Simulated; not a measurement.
# Y2H4, PBE: a self-consistent calculation at fixed positions

Program: an electronic-structure code (development build), plane waves with its own PAW datasets. The cell is strained, with displaced atoms. It was generated, and needn't be a real material.

## Input

Lengths are in Å, energies in eV and positions fractional. Keys for the starting density, mixing and convergence are left out.

```yaml
crystal:
  lattice:
    - [-2.59706, 0.019049, 2.648881]
    - [2.593129, -0.04733, 2.64495]
    - [-0.066379, 5.085309, -0.028281]
  atoms:
    - { symbol: "Y", position: [0.989637, 0.000455, 0.006501] }
    - { symbol: "Y", position: [0.556906, 0.553552, 0.501757] }
    - { symbol: H, position: [0.047564, 0.47879, 0.303395] }
    - { symbol: H, position: [0.536277, 0.001995, 0.741568] }
    - { symbol: H, position: [0.937939, 0.536696, 0.815541] }
    - { symbol: H, position: [0.531304, 0.913779, 0.288805] }
kpoints:
  mp_grid: { grid: [5, 5, 4], shift: [0.0, 0.0, 0.0] }
magnetization:
  spin_polarized: false
scf:
  occupations: { method: fermi_dirac }
  lower_state_search: "off"
hamiltonian:
  pseudopotentials: { kind: paw }
  xc: pbe
basis:
  ecutwfc: 420
```

## Result

- Free energy: -7763.7249 eV per cell, -1293.9542 eV per atom (its zero depends on the PAW datasets)
- Energy extrapolated to zero smearing: -7763.6984 eV per cell
- Valence electrons: 26
- k-points at the start of the run: 51
- Spin: not polarised

Electrons near each atom are the smooth valence density's integral over a sphere (radii in Å: Y 1.40, H 0.66). The spheres may overlap, only waves up to 11 Å⁻¹ are summed, and the values aren't ionic charges.

| Atom | Electrons |
|---|---|
| Y 1 | 8.93 |
| Y 2 | 9.10 |
| H 3 | 0.70 |
| H 4 | 0.70 |
| H 5 | 0.72 |
| H 6 | 0.75 |

Long-wave Fourier components of the smooth valence density, as the integral over the cell of the density times exp(-iG·r), in electrons:

| h k l | d, Å | Re | Im |
|---|---|---|---|
| 0 0 1 | 5.084 | -0.24 | -0.23 |
| 1 0 0 | 3.709 | 0.32 | 3.20 |
| 0 1 0 | 3.702 | 0.25 | 2.70 |
| 0 1 -1 | 3.031 | 9.89 | -1.60 |
| 1 0 1 | 3.012 | 9.90 | -1.67 |
| 1 0 -1 | 2.981 | 10.8 | -1.03 |
| 0 1 1 | 2.956 | 9.83 | -1.82 |
| 1 1 0 | 2.647 | 5.33 | -2.71 |
| 1 -1 0 | 2.594 | 6.52 | 0.72 |
| 0 0 2 | 2.542 | 6.35 | 0.71 |
| 1 1 -1 | 2.358 | 1.11 | 2.75 |
| 1 1 1 | 2.337 | 0.81 | 2.46 |
| 1 -1 1 | 2.336 | 0.98 | -0.17 |
| 1 -1 -1 | 2.287 | -0.75 | 0.20 |

This state isn't known to be the ground state.
